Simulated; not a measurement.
# K2Al2Si2O8, PBEsol: a self-consistent calculation at fixed positions

Program: an electronic-structure code (development build), plane waves with its own PAW datasets. The cell is a slab in vacuum. It was generated, and needn't be a real material.

## Input

Lengths are in Å, energies in eV and positions fractional. Keys for the starting density, mixing and convergence are left out.

```yaml
crystal:
  lattice:
    - [8.89372, 0.0, 0.0]
    - [0.141269, 5.118546, 0.0]
    - [0.0, 0.0, 13.494573]
  atoms:
    - { symbol: K, position: [0.271028, 0.93543, 0.047388] }
    - { symbol: K, position: [0.747555, 0.92148, 0.053954] }
    - { symbol: Al, position: [0.089451, 0.938763, 0.264105] }
    - { symbol: Al, position: [0.568054, 0.429044, 0.165312] }
    - { symbol: Si, position: [0.463937, 0.953821, 0.272047] }
    - { symbol: Si, position: [0.951059, 0.432718, 0.156638] }
    - { symbol: O, position: [0.261052, 0.920484, 0.268602] }
    - { symbol: O, position: [0.730307, 0.424884, 0.158694] }
    - { symbol: O, position: [0.016325, 0.519794, 0.054044] }
    - { symbol: O, position: [0.513223, 0.22233, 0.244432] }
    - { symbol: O, position: [0.020708, 0.616821, 0.233196] }
    - { symbol: O, position: [0.514668, 0.342907, 0.052975] }
    - { symbol: O, position: [0.012131, 0.129908, 0.187782] }
    - { symbol: O, position: [0.513409, 0.747914, 0.185242] }
kpoints:
  mp_grid: { grid: [2, 4, 1], shift: [0.0, 0.5, 0.0] }
magnetization:
  spin_polarized: false
scf:
  occupations: { method: fermi_dirac }
  lower_state_search: "off"
hamiltonian:
  pseudopotentials: { kind: paw }
  xc: pbesol
basis:
  ecutwfc: 420
```

## Result

- Free energy: -9815.1659 eV per cell, -701.0833 eV per atom (its zero depends on the PAW datasets)
- Energy extrapolated to zero smearing: -9815.0707 eV per cell
- Valence electrons: 80
- k-points at the start of the run: 4
- Spin: not polarised

Electrons near each atom are the smooth valence density's integral over a sphere (radii in Å: K 1.40, Al 1.40, Si 1.40, O 0.95). The spheres may overlap, only waves up to 11 Å⁻¹ are summed, and the values aren't ionic charges.

| Atom | Electrons |
|---|---|
| K 1 | 7.78 |
| K 2 | 7.81 |
| Al 3 | 5.19 |
| Al 4 | 7.18 |
| Si 5 | 6.00 |
| Si 6 | 6.79 |
| O 7 | 5.86 |
| O 8 | 5.87 |
| O 9 | 5.74 |
| O 10 | 6.02 |
| O 11 | 5.90 |
| O 12 | 5.60 |
| O 13 | 5.92 |
| O 14 | 5.86 |

Long-wave Fourier components of the smooth valence density, as the integral over the cell of the density times exp(-iG·r), in electrons:

| h k l | d, Å | Re | Im |
|---|---|---|---|
| 0 0 1 | 13.495 | 38.5 | -55.0 |
| 1 0 0 | 8.890 | -2.66 | -0.18 |
| 1 0 1 | 7.424 | -1.25 | 6.65 |
| 1 0 -1 | 7.424 | 0.89 | 3.09 |
| 0 0 2 | 6.747 | -12.8 | -33.9 |
| 1 0 2 | 5.375 | 8.84 | 2.88 |
| 1 0 -2 | 5.375 | -7.89 | 4.74 |
| 0 1 0 | 5.119 | 3.92 | 1.43 |
| 0 1 1 | 4.786 | -0.36 | -2.36 |
| 0 1 -1 | 4.786 | -1.52 | 2.41 |
| 0 0 3 | 4.498 | -4.49 | 1.36 |
| 1 1 0 | 4.490 | 0.07 | -6.91 |
| 2 0 0 | 4.445 | 13.1 | -5.32 |
| 1 -1 0 | 4.384 | -11.8 | -15.3 |

This state isn't known to be the ground state.
